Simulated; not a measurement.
# B2SmAg2, PBE: a self-consistent calculation at fixed positions

Program: an electronic-structure code (development build), plane waves with its own PAW datasets. The cell is a known structure type with other elements put in, then strained and with its atoms displaced. It was generated, and needn't be a real material.

## Input

Lengths are in Å, energies in eV and positions fractional. Keys for the starting density, mixing and convergence are left out.

```yaml
crystal:
  lattice:
    - [0.030228, 3.890104, -0.06234]
    - [3.863072, 0.030228, -0.008332]
    - [1.957333, 2.040092, -5.047504]
  atoms:
    - { symbol: B, position: [0.354123, 0.361546, 0.245253] }
    - { symbol: B, position: [0.638829, 0.624141, 0.746055] }
    - { symbol: Sm, position: [0.010684, 0.007349, 0.99704] }
    - { symbol: Ag, position: [0.764967, 0.257706, 0.505271] }
    - { symbol: Ag, position: [0.257552, 0.735639, 0.510579] }
kpoints:
  mp_grid: { grid: [5, 5, 4], shift: [0.5, 0.0, 0.0] }
magnetization:
  spin_polarized: false
scf:
  occupations: { method: fermi_dirac }
  lower_state_search: "off"
hamiltonian:
  pseudopotentials: { kind: paw }
  xc: pbe
basis:
  ecutwfc: 420
```

## Result

- Free energy: -23730.9927 eV per cell, -4746.1985 eV per atom (its zero depends on the PAW datasets)
- Energy extrapolated to zero smearing: -23730.6007 eV per cell
- Valence electrons: 60
- k-points at the start of the run: 51
- Spin: not polarised

Electrons near each atom are the smooth valence density's integral over a sphere (radii in Å: B 1.15, Sm 1.40, Ag 1.40). The spheres may overlap, only waves up to 11 Å⁻¹ are summed, and the values aren't ionic charges.

| Atom | Electrons |
|---|---|
| B 1 | 2.54 |
| B 2 | 2.61 |
| Sm 3 | 13.69 |
| Ag 4 | 18.51 |
| Ag 5 | 18.49 |

Long-wave Fourier components of the smooth valence density, as its integral over the cell times exp(-iG·r), in electrons:

| h k l | d, Å | Re | Im |
|---|---|---|---|
| 0 0 1 | 5.010 | -19.9 | 1.85 |
| 1 0 1 | 3.665 | 7.29 | -0.62 |
| 0 1 1 | 3.609 | 9.07 | -0.53 |
| 0 1 0 | 3.599 | 5.79 | -0.62 |
| 1 0 0 | 3.587 | 8.57 | -0.78 |
| 1 1 1 | 2.762 | -13.3 | 1.83 |
| 1 -1 0 | 2.719 | -13.2 | 1.92 |
| 1 0 2 | 2.575 | 8.30 | -0.09 |
| 0 1 2 | 2.531 | 7.64 | 0.12 |
| 0 1 -1 | 2.522 | 10.4 | -0.30 |
| 0 0 2 | 2.505 | 26.6 | -2.00 |
| 1 0 -1 | 2.495 | 7.57 | -0.58 |
| 1 1 2 | 2.445 | 27.9 | -3.62 |
| 1 -1 1 | 2.410 | 27.4 | -2.94 |

This state isn't known to be the ground state.
